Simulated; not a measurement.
# SmCu5, PBE +U: a self-consistent calculation at fixed positions

Program: an electronic-structure code (development build), plane waves with its own PAW datasets. The cell is strained, with displaced atoms. It was generated, and needn't be a real material.

## Input

Lengths are in Å, energies in eV and positions fractional. Keys for the starting density, mixing and convergence are left out.

```yaml
crystal:
  lattice:
    - [2.525138, 4.408826, -0.006476]
    - [-2.565786, 4.432294, 0.012102]
    - [-0.015008, 0.002624, 4.114849]
  atoms:
    - { symbol: Sm, position: [0.044669, 0.956333, 0.973936] }
    - { symbol: Cu, position: [0.337103, 0.244964, 0.965414] }
    - { symbol: Cu, position: [0.715368, 0.67163, 0.025198] }
    - { symbol: Cu, position: [0.43342, 0.556844, 0.499326] }
    - { symbol: Cu, position: [0.488983, 0.98598, 0.491062] }
    - { symbol: Cu, position: [0.009789, 0.416993, 0.490701] }
kpoints:
  mp_grid: { grid: [4, 4, 5], shift: [0.0, 0.0, 0.0] }
magnetization:
  spin_polarized: true
scf:
  occupations: { method: fermi_dirac }
hamiltonian:
  pseudopotentials: { kind: paw }
  xc: pbe
  hubbard:
    projectors: all-electron-ortho-atomic
    sites:
      - { species: Cu, l: d, u_eff: 3.12 }
      - { species: Sm, l: f, u_eff: 5.62 }
basis:
  ecutwfc: 420
```

## Result

- Free energy: -41367.5489 eV per cell, -6894.5915 eV per atom (its zero depends on the PAW datasets)
- Energy extrapolated to zero smearing: -41367.4963 eV per cell
- Valence electrons: 111
- k-points at the start of the run: 42
- Spin: collinear
- Total spin moment of the cell: about 6.3 μB

Electrons near each atom are the smooth valence density's integral over a sphere (radii in Å: Sm 1.40, Cu 1.40). The spheres may overlap, only waves up to 11 Å⁻¹ are summed, and the values aren't ionic charges. The spin moments are the program's own, from other spheres that don't overlap.

| Atom | Electrons | Spin moment, μB |
|---|---|---|
| Sm 1 | 13.99 | 5.71 |
| Cu 2 | 18.79 | 0.01 |
| Cu 3 | 18.72 | 0.01 |
| Cu 4 | 18.54 | 0.02 |
| Cu 5 | 18.84 | 0.02 |
| Cu 6 | 18.75 | 0.02 |

Long-wave Fourier components of the smooth valence density, as its integral over the cell times exp(-iG·r), in electrons:

| h k l | d, Å | Re | Im |
|---|---|---|---|
| 0 1 0 | 4.429 | -9.52 | 0.21 |
| 1 1 0 | 4.420 | -30.2 | -11.8 |
| 1 0 0 | 4.394 | -16.2 | -10.2 |
| 0 0 1 | 4.115 | -5.75 | 0.84 |
| 0 1 1 | 3.025 | 18.4 | 4.28 |
| 1 1 1 | 3.014 | -5.31 | 7.42 |
| 1 0 -1 | 3.012 | 6.01 | 7.11 |
| 1 1 -1 | 3.010 | 1.81 | 3.50 |
| 0 1 -1 | 3.004 | 9.41 | -0.87 |
| 1 0 1 | 2.995 | 16.4 | 7.62 |
| 1 2 0 | 2.561 | 7.57 | 20.9 |
| 1 -1 0 | 2.545 | 15.4 | 2.12 |
| 2 1 0 | 2.540 | 18.3 | -11.9 |
| 0 2 0 | 2.215 | 13.8 | -3.07 |

This state isn't known to be the ground state. An open f shell has many self-consistent states, and a run often ends in a higher one.
